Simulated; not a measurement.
# GdN, PBE: a self-consistent calculation at fixed positions

Program: an electronic-structure code (development build), plane waves with its own PAW datasets. The cell is a known structure type with other elements put in, then strained and with its atoms displaced. It was generated, and needn't be a real material.

## Input

Lengths are in Å, energies in eV and positions fractional. Keys for the starting density, mixing and convergence are left out.

```yaml
crystal:
  lattice:
    - [-0.003426, 2.511038, 2.507927]
    - [2.519034, -0.003698, 2.508198]
    - [2.52105, 2.513326, -0.005714]
  atoms:
    - { symbol: Gd, position: [0.042647, 0.947288, 0.076342] }
    - { symbol: "N", position: [0.549441, 0.432899, 0.56278] }
kpoints:
  mp_grid: { grid: [6, 6, 6], shift: [0.0, 0.0, 0.0] }
magnetization:
  spin_polarized: false
scf:
  occupations: { method: fermi_dirac }
  lower_state_search: "off"
hamiltonian:
  pseudopotentials: { kind: paw }
  xc: pbe
basis:
  ecutwfc: 420
```

## Result

- Free energy: -9711.9895 eV per cell, -4855.9948 eV per atom (its zero depends on the PAW datasets)
- Energy extrapolated to zero smearing: -9711.6140 eV per cell
- Valence electrons: 23
- k-points at the start of the run: 112
- Spin: not polarised

Electrons near each atom are the smooth valence density's integral over a sphere (radii in Å: Gd 1.40, N 1.02). The spheres may overlap, only waves up to 11 Å⁻¹ are summed, and the values aren't ionic charges.

| Atom | Electrons |
|---|---|
| Gd 1 | 15.89 |
| N 2 | 4.73 |

Long-wave Fourier components of the smooth valence density, as its integral over the cell times exp(-iG·r), in electrons:

| h k l | d, Å | Re | Im |
|---|---|---|---|
| 0 0 1 | 2.909 | 5.95 | -3.42 |
| 0 1 0 | 2.905 | 6.58 | 1.94 |
| 1 0 0 | 2.905 | 6.64 | -1.67 |
| 1 1 1 | 2.900 | 6.09 | -3.19 |
| 0 1 1 | 2.522 | 11.7 | -1.22 |
| 1 0 1 | 2.514 | 8.73 | -7.91 |
| 1 1 0 | 2.511 | 11.7 | 0.89 |
| 1 0 -1 | 1.781 | 6.78 | 1.25 |
| 1 -1 0 | 1.781 | 5.57 | -4.06 |
| 1 1 2 | 1.780 | 4.55 | -5.14 |
| 0 1 -1 | 1.779 | 4.74 | 4.99 |
| 1 2 1 | 1.777 | 6.84 | -0.24 |
| 2 1 1 | 1.774 | 5.39 | -4.22 |
| 0 1 2 | 1.521 | 2.11 | -1.86 |

This state isn't known to be the ground state.
